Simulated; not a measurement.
# CdO6N3Bi, a composed functional: a self-consistent calculation at fixed positions

Program: an electronic-structure code (development build), plane waves with its own PAW datasets. The cell is a known structure type with other elements put in, at an estimated volume. It was generated, and needn't be a real material.

## Input

Lengths are in Å, energies in eV and positions fractional. Keys for the starting density, mixing and convergence are left out.

```yaml
crystal:
  lattice:
    - [3.829095, 2.210726, 3.091319]
    - [-3.829095, 2.210726, 3.091319]
    - [0.0, -4.421462, 3.091319]
  atoms:
    - { symbol: Cd, position: [0.0913, 0.0912, 0.0913] }
    - { symbol: O, position: [0.2946, 0.1792, 0.6661] }
    - { symbol: O, position: [0.6661, 0.2946, 0.1792] }
    - { symbol: O, position: [0.1792, 0.6661, 0.2946] }
    - { symbol: O, position: [0.9009, 0.2041, 0.7016] }
    - { symbol: O, position: [0.7016, 0.9009, 0.2041] }
    - { symbol: O, position: [0.2041, 0.7016, 0.9009] }
    - { symbol: "N", position: [0.0827, 0.1282, 0.5816] }
    - { symbol: "N", position: [0.5816, 0.0827, 0.1282] }
    - { symbol: "N", position: [0.1282, 0.5816, 0.0827] }
    - { symbol: Bi, position: [0.6251, 0.625, 0.6251] }
kpoints:
  mp_grid: { grid: [4, 4, 4], shift: [0.0, 0.0, 0.0] }
magnetization:
  spin_polarized: false
scf:
  occupations: { method: fermi_dirac }
  lower_state_search: "off"
hamiltonian:
  pseudopotentials: { kind: paw }
  xc: { exchange: { rpbe: 0.24, slater: 0.76 }, correlation: pbe }
basis:
  ecutwfc: 420
```

## Result

- Free energy: -24617.6174 eV per cell, -2237.9652 eV per atom (its zero depends on the PAW datasets)
- Energy extrapolated to zero smearing: -24617.5424 eV per cell
- Valence electrons: 86
- k-points at the start of the run: 36
- Spin: not polarised

Electrons near each atom are the smooth valence density's integral over a sphere (radii in Å: Cd 1.40, O 0.95, N 1.02, Bi 1.40). The spheres may overlap, only waves up to 11 Å⁻¹ are summed, and the values aren't ionic charges.

| Atom | Electrons |
|---|---|
| Cd 1 | 18.53 |
| O 2 | 5.88 |
| O 3 | 5.88 |
| O 4 | 5.88 |
| O 5 | 5.92 |
| O 6 | 5.92 |
| O 7 | 5.92 |
| N 8 | 6.01 |
| N 9 | 6.01 |
| N 10 | 6.01 |
| Bi 11 | 12.42 |

Long-wave Fourier components of the smooth valence density, as its integral over the cell times exp(-iG·r), in electrons:

| h k l | d, Å | Re | Im |
|---|---|---|---|
| 0 0 1 | 5.395 | 11.6 | -6.51 |
| 0 1 0 | 5.395 | 11.6 | -6.51 |
| 1 0 0 | 5.395 | 11.6 | -6.51 |
| 1 0 -1 | 3.829 | 11.6 | -4.97 |
| 0 1 -1 | 3.829 | 11.6 | 4.99 |
| 1 -1 0 | 3.829 | 11.6 | 4.96 |
| 0 1 1 | 3.800 | 11.0 | -13.3 |
| 1 0 1 | 3.800 | 11.0 | -13.3 |
| 1 1 0 | 3.800 | 11.0 | -13.3 |
| 1 -1 1 | 3.123 | -6.34 | 7.99 |
| 1 -1 -1 | 3.123 | -6.34 | -7.99 |
| 1 1 -1 | 3.123 | -6.34 | 7.99 |
| 1 1 1 | 3.091 | 18.5 | 3.21 |
| 0 0 2 | 2.697 | -5.21 | -30.9 |

This state isn't known to be the ground state.
